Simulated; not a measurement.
# C2RuN2S2, r2SCAN: a self-consistent calculation at fixed positions

Program: an electronic-structure code (development build), plane waves with its own PAW datasets. The cell is a known structure type with other elements put in, at an estimated volume. It was generated, and needn't be a real material.

## Input

Lengths are in Å, energies in eV and positions fractional. Keys for the starting density, mixing and convergence are left out.

```yaml
crystal:
  lattice:
    - [0.0, 3.865389, 0.0]
    - [5.201349, -1.932695, 0.0]
    - [0.566296, 0.0, -6.127723]
  atoms:
    - { symbol: C, position: [0.2597, 0.5194, 0.7739] }
    - { symbol: C, position: [0.7403, 0.4806, 0.2261] }
    - { symbol: Ru, position: [0.0, 0.0, 0.0] }
    - { symbol: "N", position: [0.358, 0.716, 0.8362] }
    - { symbol: "N", position: [0.642, 0.284, 0.1638] }
    - { symbol: S, position: [0.1269, 0.2538, 0.6778] }
    - { symbol: S, position: [0.8731, 0.7462, 0.3222] }
kpoints:
  mp_grid: { grid: [5, 4, 3], shift: [0.0, 0.5, 0.5] }
magnetization:
  spin_polarized: false
scf:
  occupations: { method: fermi_dirac }
  lower_state_search: "off"
hamiltonian:
  pseudopotentials: { kind: paw }
  xc: r2scan
total_charge: 1
basis:
  ecutwfc: 500
```

## Result

- Free energy: -8974.4883 eV per cell, -1282.0698 eV per atom (its zero depends on the PAW datasets)
- Energy extrapolated to zero smearing: -8974.4280 eV per cell
- Valence electrons: 45
- k-points at the start of the run: 30
- Spin: not polarised

Electrons near each atom are the smooth valence density's integral over a sphere (radii in Å: C 1.06, Ru 1.40, N 1.02, S 1.32). The spheres may overlap, only waves up to 11 Å⁻¹ are summed, and the values aren't ionic charges.

| Atom | Electrons |
|---|---|
| C 1 | 5.14 |
| C 2 | 5.14 |
| Ru 3 | 14.62 |
| N 4 | 5.34 |
| N 5 | 5.34 |
| S 6 | 5.81 |
| S 7 | 5.81 |

Long-wave Fourier components of the smooth valence density, as its integral over the cell times exp(-iG·r), in electrons:

| h k l | d, Å | Re | Im |
|---|---|---|---|
| 0 0 1 | 6.128 | 15.3 | 0.00 |
| 0 1 0 | 5.179 | 4.70 | 0.00 |
| 0 1 1 | 4.148 | 9.55 | 0.00 |
| 0 1 -1 | 3.788 | 10.6 | 0.00 |
| 1 -1 0 | 3.622 | 10.4 | 0.00 |
| 1 0 0 | 3.622 | 10.4 | 0.00 |
| 1 -1 -1 | 3.163 | 18.9 | 0.00 |
| 1 0 1 | 3.163 | 18.9 | 0.00 |
| 1 -1 1 | 3.075 | -6.51 | 0.00 |
| 1 0 -1 | 3.075 | -6.51 | 0.00 |
| 0 0 2 | 3.064 | -1.19 | 0.00 |
| 0 1 2 | 2.750 | 4.47 | 0.00 |
| 0 2 0 | 2.590 | 2.57 | 0.00 |
| 1 -2 0 | 2.575 | 11.3 | 0.00 |

This state isn't known to be the ground state.
